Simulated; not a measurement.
# F3KMn, PBE +U with spin-orbit coupling: a self-consistent calculation at fixed positions

Program: an electronic-structure code (development build), plane waves with its own PAW datasets. The cell is strained, with displaced atoms. It was generated, and needn't be a real material.

## Input

Lengths are in Å, energies in eV and positions fractional. Keys for the starting density, mixing and convergence are left out.

```yaml
crystal:
  lattice:
    - [4.272751, -0.014592, -0.112127]
    - [-0.014592, 4.230975, -0.142849]
    - [-0.112127, -0.142849, 4.218602]
  atoms:
    - { symbol: F, position: [0.50418, 0.997486, 0.00829] }
    - { symbol: F, position: [0.010317, 0.49805, 0.999524] }
    - { symbol: F, position: [0.988061, 0.010111, 0.517651] }
    - { symbol: K, position: [0.508171, 0.492921, 0.499579] }
    - { symbol: Mn, position: [0.005802, 0.982684, 0.990564], spin: 4.5, spin_axis: [0.62603, -0.72522, 0.28661] }
kpoints:
  mp_grid: { grid: [4, 4, 4], shift: [0.5, 0.5, 0.0] }
magnetization:
  noncollinear: true
  spin_orbit: true
scf:
  occupations: { method: fermi_dirac }
hamiltonian:
  pseudopotentials: { kind: paw_fr }
  xc: pbe
  hubbard:
    sites: [{ species: Mn, l: d, u_eff: 1.71 }]
    projectors: all-electron-ortho-atomic
basis:
  ecutwfc: 420
```

## Result

- Free energy: -7866.0217 eV per cell, -1573.2043 eV per atom (its zero depends on the PAW datasets)
- Energy extrapolated to zero smearing: -7866.0217 eV per cell
- Valence electrons: 45
- k-points at the start of the run: 64
- Spin: spinor wavefunctions
- Total spin moment of the cell: about (3.1, -3.6, 1.4) μB

Electrons near each atom are the smooth valence density's integral over a sphere (radii in Å: F 0.96, K 1.40, Mn 1.40). The spheres may overlap, only waves up to 11 Å⁻¹ are summed, and the values aren't ionic charges. The spin moments are the program's own, under a smooth weight round each atom that overlaps its neighbours', so an atom can show some of a neighbour's spin and they needn't add up to the total.

| Atom | Electrons | Spin moment (x, y, z), μB |
|---|---|---|
| F 1 | 6.71 | 0.17, -0.20, 0.08 |
| F 2 | 6.72 | 0.19, -0.22, 0.09 |
| F 3 | 6.72 | 0.20, -0.23, 0.09 |
| K 4 | 7.81 | 0.00, 0.00, 0.00 |
| Mn 5 | 14.16 | 2.71, -3.13, 1.24 |

Eigenvalues of the Hubbard occupation matrices (spin and orbital together):

- Mn 5 3d: 0.03 0.03 0.03 0.08 0.08 0.99 0.99 1.00 1.00 1.00

Long-wave Fourier components of the smooth valence density, as its integral over the cell times exp(-iG·r), in electrons:

| h k l | d, Å | Re | Im |
|---|---|---|---|
| 1 0 0 | 4.268 | 11.9 | 0.13 |
| 0 1 0 | 4.224 | 11.8 | 0.64 |
| 0 0 1 | 4.207 | 11.9 | 1.08 |
| 0 1 -1 | 3.087 | 10.0 | 0.80 |
| 1 0 -1 | 3.079 | 10.0 | -2.85 |
| 1 -1 0 | 3.017 | 9.70 | -0.56 |
| 1 1 0 | 2.988 | 9.78 | 1.13 |
| 1 0 1 | 2.920 | 9.63 | 0.28 |
| 0 1 1 | 2.884 | 9.48 | 2.59 |
| 1 1 -1 | 2.540 | -9.83 | -0.38 |
| 1 -1 1 | 2.464 | -9.54 | 0.28 |
| 1 -1 -1 | 2.439 | -9.46 | -2.31 |
| 1 1 1 | 2.344 | -9.06 | 2.16 |
| 2 0 0 | 2.134 | 24.1 | -1.07 |

This state isn't known to be the ground state.
